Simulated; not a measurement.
# KAs2Li, LDA with spin-orbit coupling: a self-consistent calculation at fixed positions

Program: an electronic-structure code (development build), plane waves with its own PAW datasets. The cell is a known structure type with other elements put in, at an estimated volume, with no exact symmetry. It was generated, and needn't be a real material.

## Input

Lengths are in Å, energies in eV and positions fractional. Keys for the starting density, mixing and convergence are left out.

```yaml
crystal:
  lattice:
    - [-0.07426831, 3.40423286, 3.38172945]
    - [3.4640677, -0.06941847, 3.37687961]
    - [3.59223622, 3.52755254, -0.19758699]
  atoms:
    - { symbol: K, position: [0.448943, 0.480709, 0.525108] }
    - { symbol: As, position: [0.292807, 0.270114, 0.191976] }
    - { symbol: As, position: [0.703591, 0.765435, 0.78519] }
    - { symbol: Li, position: [0.953215, 0.980821, 0.98067] }
kpoints:
  mp_grid: { grid: [5, 5, 4], shift: [0.0, 0.5, 0.0] }
magnetization:
  noncollinear: true
  spin_orbit: true
scf:
  occupations: { method: gaussian, width: 0.0784 }
hamiltonian:
  pseudopotentials: { kind: paw_fr }
  xc: lda
basis:
  ecutwfc: 420
```

## Result

- Free energy: -11245.2993 eV per cell, -2811.3248 eV per atom (its zero depends on the PAW datasets)
- Energy extrapolated to zero smearing: -11245.2947 eV per cell
- Valence electrons: 42
- k-points at the start of the run: 51
- Spin: spinor wavefunctions, with every site's spin moment under 0.01 μB

Electrons near each atom are the smooth valence density's integral over a sphere (radii in Å: K 1.40, As 1.40, Li 1.40). The spheres may overlap, only waves up to 11 Å⁻¹ are summed, and the values aren't ionic charges.

| Atom | Electrons |
|---|---|
| K 1 | 8.04 |
| As 2 | 13.78 |
| As 3 | 13.79 |
| Li 4 | 2.61 |

Long-wave Fourier components of the smooth valence density, as its integral over the cell times exp(-iG·r), in electrons:

| h k l | d, Å | Re | Im |
|---|---|---|---|
| 0 0 1 | 4.231 | 2.70 | 1.79 |
| 1 0 0 | 4.036 | -10.4 | -1.42 |
| 0 1 0 | 4.032 | -4.45 | -0.46 |
| 1 1 1 | 3.923 | -4.08 | -0.63 |
| 0 1 1 | 3.561 | -13.6 | 1.14 |
| 1 0 1 | 3.496 | -14.4 | -0.08 |
| 1 1 0 | 3.470 | -13.9 | 5.35 |
| 1 0 -1 | 2.559 | 20.4 | 1.34 |
| 0 1 -1 | 2.533 | 22.3 | -1.93 |
| 1 1 2 | 2.511 | 22.2 | 2.26 |
| 1 -1 0 | 2.479 | 22.2 | 3.15 |
| 1 2 1 | 2.417 | 21.8 | 0.17 |
| 2 1 1 | 2.398 | 20.5 | 3.13 |
| 0 1 2 | 2.193 | -10.4 | 0.94 |

This state isn't known to be the ground state.
